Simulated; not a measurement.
# Er2Br2O2, PBE0: a self-consistent calculation at fixed positions

Program: an electronic-structure code (development build), plane waves with its own PAW datasets. The cell is a known structure type with other elements put in, at an estimated volume. It was generated, and needn't be a real material.

## Input

Lengths are in Å, energies in eV and positions fractional. Keys for the starting density, mixing and convergence are left out.

```yaml
crystal:
  lattice:
    - [3.962548, 0.0, 0.0]
    - [0.0, 3.962548, 0.0]
    - [0.0, 0.0, 7.60666]
  atoms:
    - { symbol: Er, position: [0.0, 0.5, 0.1789], spin: 3.0 }
    - { symbol: Er, position: [0.5, 0.0, 0.8211], spin: -3.0 }
    - { symbol: Br, position: [0.0, 0.5, 0.6183], spin: 0.0 }
    - { symbol: Br, position: [0.5, 0.0, 0.3817], spin: 0.0 }
    - { symbol: O, position: [0.0, 0.0, 0.0], spin: 0.0 }
    - { symbol: O, position: [0.5, 0.5, 0.0], spin: 0.0 }
kpoints:
  mp_grid: { grid: [5, 5, 3], shift: [0, 0, 0] }
magnetization:
  spin_polarized: true
scf:
  occupations: { method: fermi_dirac }
hamiltonian:
  pseudopotentials: { kind: paw }
  xc: pbe0
basis:
  ecutwfc: 420
```

## Result

- Free energy: -30886.4861 eV per cell, -5147.7477 eV per atom (its zero depends on the PAW datasets)
- Energy extrapolated to zero smearing: -30886.4861 eV per cell
- Valence electrons: 70
- k-points at the start of the run: 12
- Spin: collinear
- Total spin moment of the cell: about 0.0 μB

Electrons near each atom are the smooth valence density's integral over a sphere (radii in Å: Er 1.40, Br 1.40, O 0.95). The spheres may overlap, only waves up to 11 Å⁻¹ are summed, and the values aren't ionic charges. The spin moments are the program's own, from other spheres that don't overlap.

| Atom | Electrons | Spin moment, μB |
|---|---|---|
| Er 1 | 19.59 | 2.98 |
| Er 2 | 19.59 | -2.98 |
| Br 3 | 6.15 | 0.00 |
| Br 4 | 6.15 | 0.00 |
| O 5 | 5.67 | 0.00 |
| O 6 | 5.67 | 0.00 |

Long-wave Fourier components of the smooth valence density, as its integral over the cell times exp(-iG·r), in electrons:

| h k l | d, Å | Re | Im |
|---|---|---|---|
| 0 0 1 | 7.607 | 20.1 | 0.00 |
| 0 0 2 | 3.803 | -9.23 | 0.00 |
| 0 1 1 | 3.514 | 0.00 | 23.2 |
| 0 1 -1 | 3.514 | 0.00 | -23.2 |
| 1 0 1 | 3.514 | 0.01 | -23.2 |
| 1 0 -1 | 3.514 | -0.01 | 23.2 |
| 1 1 0 | 2.802 | -23.6 | -0.01 |
| 1 -1 0 | 2.802 | -23.6 | -0.01 |
| 0 1 2 | 2.744 | 0.00 | 25.8 |
| 0 1 -2 | 2.744 | 0.00 | -25.8 |
| 1 0 2 | 2.744 | 0.00 | -25.8 |
| 1 0 -2 | 2.744 | 0.00 | 25.8 |
| 1 1 1 | 2.629 | 0.19 | 0.00 |
| 1 1 -1 | 2.629 | 0.20 | 0.00 |

This state isn't known to be the ground state. A hybrid can settle in a wrong state on a partly filled d or f shell, so these values are doubtful.
